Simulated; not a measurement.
# Ge2Br2Sr, a composed functional: a self-consistent calculation at fixed positions

Program: an electronic-structure code (development build), plane waves with its own PAW datasets. The cell is a known structure type with other elements put in, at an estimated volume. It was generated, and needn't be a real material.

## Input

Lengths are in Å, energies in eV and positions fractional. Keys for the starting density, mixing and convergence are left out.

```yaml
crystal:
  lattice:
    - [0.0, 4.713736, 0.0]
    - [4.713736, 0.0, 0.0]
    - [2.356868, 2.356868, -5.746521]
  atoms:
    - { symbol: Ge, position: [0.386, 0.386, 0.228] }
    - { symbol: Ge, position: [0.614, 0.614, 0.772] }
    - { symbol: Br, position: [0.75, 0.25, 0.5] }
    - { symbol: Br, position: [0.25, 0.75, 0.5] }
    - { symbol: Sr, position: [0.0, 0.0, 0.0] }
kpoints:
  mp_grid: { grid: [3, 3, 2], shift: [0, 0, 0] }
magnetization:
  spin_polarized: false
scf:
  occupations: { method: cold, width: 0.0487 }
hamiltonian:
  pseudopotentials: { kind: paw }
  xc: { exchange: pbe, correlation: pbe, exx: { coeff: 0.34 } }
basis:
  ecutwfc: 420
```

## Result

The hybrid ran on the mesh above. Its free energy and density were then corrected to a 4×4×3 mesh, by adding the change that a PBE run showed between the two meshes.

- Free energy: -17711.0044 eV per cell, -3542.2009 eV per atom (its zero depends on the PAW datasets)
- Valence electrons: 52
- k-points at the start of the run: 8
- Spin: not polarised

Electrons near each atom are the smooth valence density's integral over a sphere (radii in Å: Ge 1.40, Br 1.40, Sr 1.40). The spheres may overlap, only waves up to 11 Å⁻¹ are summed, and the values aren't ionic charges.

| Atom | Electrons |
|---|---|
| Ge 1 | 12.64 |
| Ge 2 | 12.64 |
| Br 3 | 6.15 |
| Br 4 | 6.15 |
| Sr 5 | 7.91 |

Long-wave Fourier components of the smooth valence density, as its integral over the cell times exp(-iG·r), in electrons:

| h k l | d, Å | Re | Im |
|---|---|---|---|
| 0 0 1 | 5.747 | 0.15 | 0.00 |
| 0 1 0 | 4.361 | -10.8 | 0.00 |
| 0 1 1 | 4.361 | -10.9 | 0.00 |
| 1 0 0 | 4.361 | -10.8 | 0.00 |
| 1 0 1 | 4.361 | -10.9 | 0.00 |
| 1 1 1 | 3.333 | 18.5 | 0.00 |
| 1 -1 0 | 3.333 | 18.5 | 0.00 |
| 0 1 2 | 2.973 | 14.9 | 0.00 |
| 0 1 -1 | 2.973 | 14.9 | 0.00 |
| 1 0 2 | 2.973 | 14.9 | 0.00 |
| 1 0 -1 | 2.973 | 14.9 | 0.00 |
| 1 1 0 | 2.883 | 12.2 | 0.00 |
| 1 1 2 | 2.883 | 12.2 | 0.00 |
| 1 -1 1 | 2.883 | 12.3 | 0.00 |

This state isn't known to be the ground state.
